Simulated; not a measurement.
# Sn10W2, r2SCAN: a self-consistent calculation at fixed positions

Program: an electronic-structure code (development build), plane waves with its own PAW datasets. The cell is a known structure type with other elements put in, at an estimated volume. It was generated, and needn't be a real material.

## Input

Lengths are in Å, energies in eV and positions fractional. Keys for the starting density, mixing and convergence are left out.

```yaml
crystal:
  lattice:
    - [5.918573, 0.0, 0.0]
    - [-2.959287, 5.125639, 0.0]
    - [0.0, 0.0, 10.675603]
  atoms:
    - { symbol: Sn, position: [0.333, 0.333, 0.25] }
    - { symbol: Sn, position: [0.0, 0.333, 0.75] }
    - { symbol: Sn, position: [0.667, 0.0, 0.25] }
    - { symbol: Sn, position: [0.667, 0.667, 0.75] }
    - { symbol: Sn, position: [0.0, 0.667, 0.25] }
    - { symbol: Sn, position: [0.333, 0.0, 0.75] }
    - { symbol: Sn, position: [0.0, 0.0, 0.0] }
    - { symbol: Sn, position: [0.0, 0.0, 0.5] }
    - { symbol: W, position: [0.3333, 0.6667, 0.5] }
    - { symbol: W, position: [0.6666, 0.3333, 0.0] }
    - { symbol: Sn, position: [0.3333, 0.6667, 0.0] }
    - { symbol: Sn, position: [0.6666, 0.3333, 0.5] }
kpoints:
  mp_grid: { grid: [4, 4, 2], shift: [0.0, 0.0, 0.0] }
magnetization:
  spin_polarized: false
scf:
  occupations: { method: fermi_dirac }
  lower_state_search: "off"
hamiltonian:
  pseudopotentials: { kind: paw }
  xc: r2scan
basis:
  ecutwfc: 500
```

## Result

- Free energy: -81170.4135 eV per cell, -6764.2011 eV per atom (its zero depends on the PAW datasets)
- Energy extrapolated to zero smearing: -81170.1907 eV per cell
- Valence electrons: 168
- k-points at the start of the run: 14
- Spin: not polarised

Electrons near each atom are the smooth valence density's integral over a sphere (radii in Å: Sn 1.40, W 1.40). The spheres may overlap, only waves up to 11 Å⁻¹ are summed, and the values aren't ionic charges.

| Atom | Electrons |
|---|---|
| Sn 1 | 12.10 |
| Sn 2 | 12.10 |
| Sn 3 | 12.10 |
| Sn 4 | 12.10 |
| Sn 5 | 12.10 |
| Sn 6 | 12.10 |
| Sn 7 | 12.09 |
| Sn 8 | 12.09 |
| W 9 | 11.87 |
| W 10 | 11.87 |
| Sn 11 | 12.09 |
| Sn 12 | 12.09 |

Long-wave Fourier components of the smooth valence density, as its integral over the cell times exp(-iG·r), in electrons:

| h k l | d, Å | Re | Im |
|---|---|---|---|
| 0 0 2 | 5.338 | -0.46 | 0.00 |
| 0 1 0 | 5.126 | 0.36 | 0.00 |
| 1 -1 0 | 5.126 | 0.35 | -0.01 |
| 1 0 0 | 5.126 | 0.35 | -0.01 |
| 0 1 1 | 4.621 | 0.00 | 0.61 |
| 0 1 -1 | 4.621 | 0.00 | 0.61 |
| 1 0 1 | 4.621 | 0.00 | -0.61 |
| 1 0 -1 | 4.621 | 0.00 | -0.61 |
| 1 -1 1 | 4.621 | 0.00 | 0.61 |
| 1 -1 -1 | 4.621 | 0.00 | 0.61 |
| 0 1 2 | 3.697 | 0.52 | 0.00 |
| 0 1 -2 | 3.697 | 0.52 | 0.00 |
| 1 0 2 | 3.697 | 0.51 | -0.01 |
| 1 0 -2 | 3.697 | 0.51 | -0.01 |

This state isn't known to be the ground state.
